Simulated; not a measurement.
# Au4P6, r2SCAN: a self-consistent calculation at fixed positions

Program: an electronic-structure code (development build), plane waves with its own PAW datasets. The cell matches entry 2105391 of the Crystallography Open Database, at 0.988 times its volume per atom.

## Input

Lengths are in Å, energies in eV and positions fractional. Keys for the starting density, mixing and convergence are left out.

```yaml
crystal:
  lattice:
    - [2.91985396, 7.19081892, 0.0]
    - [2.91985396, -7.19081892, 0.0]
    - [1.46871194, 0.0, -4.41767978]
  atoms:
    - { symbol: Au, position: [0.1086, 0.8914, 0.0] }
    - { symbol: Au, position: [0.8914, 0.1086, 0.0] }
    - { symbol: Au, position: [0.5, 0.0, 0.5] }
    - { symbol: Au, position: [0.0, 0.5, 0.5] }
    - { symbol: P, position: [0.6848, 0.6848, 0.526] }
    - { symbol: P, position: [0.3152, 0.3152, 0.474] }
    - { symbol: P, position: [0.5526, 0.7948, 0.8188] }
    - { symbol: P, position: [0.2052, 0.4474, 0.1812] }
    - { symbol: P, position: [0.4474, 0.2052, 0.1812] }
    - { symbol: P, position: [0.7948, 0.5526, 0.8188] }
kpoints:
  mp_grid: { grid: [4, 4, 4], shift: [0.0, 0.0, 0.0] }
magnetization:
  spin_polarized: false
scf:
  occupations: { method: fermi_dirac }
  lower_state_search: "off"
hamiltonian:
  pseudopotentials: { kind: paw }
  xc: r2scan
basis:
  ecutwfc: 500
```

## Result

- Free energy: -57210.6032 eV per cell, -5721.0603 eV per atom (its zero depends on the PAW datasets)
- Energy extrapolated to zero smearing: -57210.5960 eV per cell
- Valence electrons: 106
- k-points at the start of the run: 24
- Spin: not polarised

Electrons near each atom are the smooth valence density's integral over a sphere (radii in Å: Au 1.40, P 1.39). The spheres may overlap, only waves up to 11 Å⁻¹ are summed, and the values aren't ionic charges.

| Atom | Electrons |
|---|---|
| Au 1 | 18.02 |
| Au 2 | 18.02 |
| Au 3 | 18.02 |
| Au 4 | 18.02 |
| P 5 | 4.80 |
| P 6 | 4.80 |
| P 7 | 5.07 |
| P 8 | 5.07 |
| P 9 | 5.07 |
| P 10 | 5.07 |

Long-wave Fourier components of the smooth valence density, as its integral over the cell times exp(-iG·r), in electrons:

| h k l | d, Å | Re | Im |
|---|---|---|---|
| 1 -1 0 | 7.191 | -18.5 | 0.00 |
| 1 0 0 | 5.171 | 17.4 | 0.00 |
| 0 1 0 | 5.171 | 17.4 | 0.00 |
| 0 0 1 | 4.418 | -0.87 | 0.00 |
| 1 0 1 | 3.988 | 15.6 | 0.00 |
| 0 1 1 | 3.988 | 15.6 | 0.00 |
| 1 -1 1 | 3.764 | 28.6 | 0.00 |
| 1 -1 -1 | 3.764 | 28.6 | 0.00 |
| 2 -1 0 | 3.626 | -11.4 | 0.00 |
| 1 -2 0 | 3.626 | -11.4 | 0.00 |
| 2 -2 0 | 3.595 | -2.39 | 0.00 |
| 2 -1 1 | 3.138 | -5.34 | 0.00 |
| 1 -2 -1 | 3.138 | -5.34 | 0.00 |
| 0 1 -1 | 2.956 | 22.7 | 0.00 |

This state isn't known to be the ground state.
